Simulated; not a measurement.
# F6Rb2Co, revPBE +U: a self-consistent calculation at fixed positions

Program: an electronic-structure code (development build), plane waves with its own PAW datasets. The cell is a slab in vacuum. It was generated, and needn't be a real material.

## Input

Lengths are in Å, energies in eV and positions fractional. Keys for the starting density, mixing and convergence are left out.

```yaml
crystal:
  lattice:
    - [6.12845, 0.0, 0.0]
    - [-0.104731, 5.887069, 0.0]
    - [0.0, 0.0, 11.350231]
  atoms:
    - { symbol: F, position: [0.081004, 0.868284, 0.055475] }
    - { symbol: F, position: [0.782477, 0.623985, 0.292352] }
    - { symbol: F, position: [0.585783, 0.376465, 0.147825] }
    - { symbol: F, position: [0.397119, 0.196658, 0.31018] }
    - { symbol: F, position: [0.395169, 0.58773, 0.298911] }
    - { symbol: F, position: [0.797218, 0.20289, 0.305149] }
    - { symbol: Rb, position: [0.098269, 0.402799, 0.123969] }
    - { symbol: Rb, position: [0.606039, 0.884216, 0.124996] }
    - { symbol: Co, position: [0.617526, 0.421242, 0.289978] }
kpoints:
  mp_grid: { grid: [3, 3, 1], shift: [0.0, 0.5, 0.0] }
magnetization:
  spin_polarized: false
scf:
  occupations: { method: fermi_dirac }
  lower_state_search: "off"
hamiltonian:
  pseudopotentials: { kind: paw }
  xc: revpbe
  hubbard:
    projectors: all-electron-ortho-atomic
    sites: [{ species: Co, l: d, u_eff: 1.41 }]
basis:
  ecutwfc: 420
```

## Result

- Free energy: -16532.4867 eV per cell, -1836.9430 eV per atom (its zero depends on the PAW datasets)
- Energy extrapolated to zero smearing: -16532.3610 eV per cell
- Valence electrons: 77
- k-points at the start of the run: 5
- Spin: not polarised

Electrons near each atom are the smooth valence density's integral over a sphere (radii in Å: F 0.96, Rb 1.40, Co 1.39). The spheres may overlap, only waves up to 11 Å⁻¹ are summed, and the values aren't ionic charges.

| Atom | Electrons |
|---|---|
| F 1 | 6.60 |
| F 2 | 6.89 |
| F 3 | 6.79 |
| F 4 | 6.66 |
| F 5 | 6.74 |
| F 6 | 6.72 |
| Rb 7 | 7.45 |
| Rb 8 | 7.46 |
| Co 9 | 20.26 |

Eigenvalues of the Hubbard occupation matrices (for one spin):

- Co 9 3d: 0.35 0.43 0.78 0.97 0.99

Long-wave Fourier components of the smooth valence density, as its integral over the cell times exp(-iG·r), in electrons:

| h k l | d, Å | Re | Im |
|---|---|---|---|
| 0 0 1 | 11.350 | 9.45 | -61.9 |
| 1 0 0 | 6.128 | -18.1 | 15.3 |
| 0 1 0 | 5.887 | -20.0 | -10.7 |
| 0 0 2 | 5.675 | -30.9 | -1.25 |
| 1 0 1 | 5.392 | 23.6 | 15.4 |
| 1 0 -1 | 5.392 | -8.38 | -24.3 |
| 0 1 1 | 5.226 | -6.59 | 27.3 |
| 0 1 -1 | 5.226 | 18.1 | -14.7 |
| 1 -1 0 | 4.284 | 7.04 | -16.1 |
| 1 1 0 | 4.208 | 16.1 | 0.51 |
| 1 0 2 | 4.164 | 14.9 | -23.5 |
| 1 0 -2 | 4.164 | 25.4 | -7.57 |
| 0 1 2 | 4.086 | 26.7 | 6.48 |
| 0 1 -2 | 4.086 | 14.2 | 19.6 |

This state isn't known to be the ground state.
